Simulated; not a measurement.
# Se2OsCu, a composed functional: a self-consistent calculation at fixed positions

Program: an electronic-structure code (development build), plane waves with its own PAW datasets. The cell is a known structure type with other elements put in, then strained and with its atoms displaced. It was generated, and needn't be a real material.

## Input

Lengths are in Å, energies in eV and positions fractional. Keys for the starting density, mixing and convergence are left out.

```yaml
crystal:
  lattice:
    - [3.437002, 0.029415, 0.014816]
    - [-1.693026, 3.142518, 0.013215]
    - [-1.683986, 1.079527, 6.632826]
  atoms:
    - { symbol: Se, position: [0.240568, 0.688212, 0.768721], spin: 0.0 }
    - { symbol: Os, position: [0.052444, 0.018717, 0.998136], spin: 2.0 }
    - { symbol: Cu, position: [0.087877, 0.767361, 0.426806], spin: 1.0 }
    - { symbol: Se, position: [0.662556, 0.181455, 0.191094], spin: 0.0 }
kpoints:
  mp_grid: { grid: [4, 4, 2], shift: [0, 0, 0] }
magnetization:
  spin_polarized: true
scf:
  occupations: { method: fermi_dirac, width: 0.0546 }
hamiltonian:
  pseudopotentials: { kind: paw }
  xc:
    exchange: pbe
    correlation: pbe
    exx: { coeff: 0.363, omega: 0.314 }
basis:
  ecutwfc: 420
```

## Result

The hybrid ran on the mesh above. Its free energy and density were then corrected to a 6×6×3 mesh, by adding the change that a PBE run showed between the two meshes.

- Free energy: -28951.2523 eV per cell, -7237.8131 eV per atom (its zero depends on the PAW datasets)
- Valence electrons: 67
- k-points at the start of the run: 20
- Spin: collinear, with every site's spin moment under 0.01 μB

Electrons near each atom are the smooth valence density's integral over a sphere (radii in Å: Se 1.40, Os 1.40, Cu 1.40). The spheres may overlap, only waves up to 11 Å⁻¹ are summed, and the values aren't ionic charges.

| Atom | Electrons |
|---|---|
| Se 1 | 15.27 |
| Os 2 | 15.35 |
| Cu 3 | 18.57 |
| Se 4 | 15.79 |

Long-wave Fourier components of the smooth valence density, as its integral over the cell times exp(-iG·r), in electrons:

| h k l | d, Å | Re | Im |
|---|---|---|---|
| 0 0 1 | 6.633 | 5.11 | -6.82 |
| 0 0 2 | 3.316 | -0.38 | 7.22 |
| 0 1 0 | 3.112 | 11.4 | 13.8 |
| 0 1 1 | 3.020 | -3.95 | -25.6 |
| 1 0 0 | 3.011 | 16.1 | -12.3 |
| 1 -1 -1 | 2.964 | 19.8 | 7.10 |
| 1 0 -1 | 2.896 | -20.2 | 5.42 |
| 1 -1 0 | 2.871 | -18.1 | -12.6 |
| 0 1 -1 | 2.650 | 19.1 | -7.26 |
| 1 0 1 | 2.609 | 9.47 | 5.95 |
| 1 -1 -2 | 2.566 | 11.7 | -11.1 |
| 0 1 2 | 2.489 | -9.68 | 2.73 |
| 1 0 -2 | 2.400 | 3.40 | -15.7 |
| 1 -1 1 | 2.396 | -1.65 | 11.4 |

This state isn't known to be the ground state.
